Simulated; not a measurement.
# H8Yb4, PBE: a self-consistent calculation at fixed positions

Program: an electronic-structure code (development build), plane waves with its own PAW datasets. The cell is strained, with displaced atoms. It was generated, and needn't be a real material.

## Input

Lengths are in Å, energies in eV and positions fractional. Keys for the starting density, mixing and convergence are left out.

```yaml
crystal:
  lattice:
    - [6.136486, -0.120406, 0.173025]
    - [-0.073031, 3.68471, -0.128021]
    - [0.199313, -0.243136, 6.889137]
  atoms:
    - { symbol: H, position: [0.015325, 0.26646, 0.750395] }
    - { symbol: H, position: [0.525676, 0.735666, 0.202343] }
    - { symbol: H, position: [0.508724, 0.204941, 0.74182] }
    - { symbol: H, position: [0.007285, 0.820217, 0.290255] }
    - { symbol: Yb, position: [0.258895, 0.269926, 0.120415] }
    - { symbol: Yb, position: [0.266957, 0.847536, 0.630131] }
    - { symbol: Yb, position: [0.734145, 0.223796, 0.399459] }
    - { symbol: Yb, position: [0.721953, 0.826164, 0.866487] }
    - { symbol: H, position: [0.201239, 0.192154, 0.40248] }
    - { symbol: H, position: [0.240744, 0.779578, 0.969425] }
    - { symbol: H, position: [0.719694, 0.163215, 0.030085] }
    - { symbol: H, position: [0.728666, 0.706136, 0.595653] }
kpoints:
  mp_grid: { grid: [3, 5, 3], shift: [0.0, 0.0, 0.0] }
magnetization:
  spin_polarized: false
scf:
  occupations: { method: fermi_dirac }
  lower_state_search: "off"
hamiltonian:
  pseudopotentials: { kind: paw }
  xc: pbe
basis:
  ecutwfc: 420
```

## Result

- Free energy: -55309.7937 eV per cell, -4609.1495 eV per atom (its zero depends on the PAW datasets)
- Energy extrapolated to zero smearing: -55309.6803 eV per cell
- Valence electrons: 104
- k-points at the start of the run: 23
- Spin: not polarised

Electrons near each atom are the smooth valence density's integral over a sphere (radii in Å: H 0.66, Yb 1.40). The spheres may overlap, only waves up to 11 Å⁻¹ are summed, and the values aren't ionic charges.

| Atom | Electrons |
|---|---|
| H 1 | 0.61 |
| H 2 | 0.61 |
| H 3 | 0.66 |
| H 4 | 0.60 |
| Yb 5 | 22.08 |
| Yb 6 | 22.06 |
| Yb 7 | 21.99 |
| Yb 8 | 22.32 |
| H 9 | 0.67 |
| H 10 | 0.68 |
| H 11 | 0.77 |
| H 12 | 0.71 |

Long-wave Fourier components of the smooth valence density, as its integral over the cell times exp(-iG·r), in electrons:

| h k l | d, Å | Re | Im |
|---|---|---|---|
| 0 0 1 | 6.869 | -1.77 | 4.36 |
| 1 0 0 | 6.126 | -9.35 | -0.17 |
| 1 0 1 | 4.702 | -3.46 | -6.26 |
| 1 0 -1 | 4.452 | 1.84 | -1.34 |
| 0 1 0 | 3.676 | 20.8 | -4.90 |
| 0 0 2 | 3.434 | 2.50 | -1.04 |
| 0 1 -1 | 3.337 | 37.1 | -10.7 |
| 1 -1 0 | 3.204 | -1.11 | 4.40 |
| 0 1 1 | 3.153 | -45.7 | 14.3 |
| 1 1 0 | 3.103 | -3.75 | 0.89 |
| 1 0 2 | 3.069 | -63.4 | 2.85 |
| 2 0 0 | 3.063 | -64.9 | -5.26 |
| 1 -1 1 | 3.007 | 40.9 | 9.65 |
| 1 0 -2 | 2.928 | 61.2 | 3.79 |

This state isn't known to be the ground state.
